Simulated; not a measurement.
# Gd3NTe, r2SCAN: a self-consistent calculation at fixed positions

Program: an electronic-structure code (development build), plane waves with its own PAW datasets. The cell is a known structure type with other elements put in, at an estimated volume. It was generated, and needn't be a real material.

## Input

Lengths are in Å, energies in eV and positions fractional. Keys for the starting density, mixing and convergence are left out.

```yaml
crystal:
  lattice:
    - [4.952336, 0.0, 0.0]
    - [0.0, 4.952336, 0.0]
    - [0.0, 0.0, 4.952336]
  atoms:
    - { symbol: Gd, position: [0.5, 0.5, 0.0] }
    - { symbol: Gd, position: [0.0, 0.5, 0.5] }
    - { symbol: Gd, position: [0.5, 0.0, 0.5] }
    - { symbol: "N", position: [0.5, 0.5, 0.5] }
    - { symbol: Te, position: [0.0, 0.0, 0.0] }
kpoints:
  mp_grid: { grid: [4, 4, 4], shift: [0.0, 0.0, 0.0] }
magnetization:
  spin_polarized: false
scf:
  occupations: { method: fermi_dirac }
  lower_state_search: "off"
hamiltonian:
  pseudopotentials: { kind: paw }
  xc: r2scan
basis:
  ecutwfc: 500
```

## Result

- Free energy: -35399.4455 eV per cell, -7079.8891 eV per atom (its zero depends on the PAW datasets)
- Energy extrapolated to zero smearing: -35399.2882 eV per cell
- Valence electrons: 75
- k-points at the start of the run: 10
- Spin: not polarised

Electrons near each atom are the smooth valence density's integral over a sphere (radii in Å: Gd 1.40, N 1.02, Te 1.40). The spheres may overlap, only waves up to 11 Å⁻¹ are summed, and the values aren't ionic charges.

| Atom | Electrons |
|---|---|
| Gd 1 | 15.94 |
| Gd 2 | 15.94 |
| Gd 3 | 15.94 |
| N 4 | 4.82 |
| Te 5 | 14.12 |

Long-wave Fourier components of the smooth valence density, as its integral over the cell times exp(-iG·r), in electrons:

| h k l | d, Å | Re | Im |
|---|---|---|---|
| 0 0 1 | 4.952 | -6.00 | 0.00 |
| 0 1 0 | 4.952 | -6.00 | 0.00 |
| 1 0 0 | 4.952 | -6.00 | 0.00 |
| 0 1 1 | 3.502 | 2.73 | 0.00 |
| 0 1 -1 | 3.502 | 2.73 | 0.00 |
| 1 0 1 | 3.502 | 2.73 | 0.00 |
| 1 0 -1 | 3.502 | 2.73 | 0.00 |
| 1 1 0 | 3.502 | 2.73 | 0.00 |
| 1 -1 0 | 3.502 | 2.73 | 0.00 |
| 1 1 1 | 2.859 | 36.0 | 0.00 |
| 1 1 -1 | 2.859 | 36.0 | 0.00 |
| 1 -1 1 | 2.859 | 36.0 | 0.00 |
| 1 -1 -1 | 2.859 | 36.0 | 0.00 |
| 0 0 2 | 2.476 | 37.1 | 0.00 |

A later search on this cell and these settings reached a state 274 meV per atom lower, so the state above isn't the ground state.
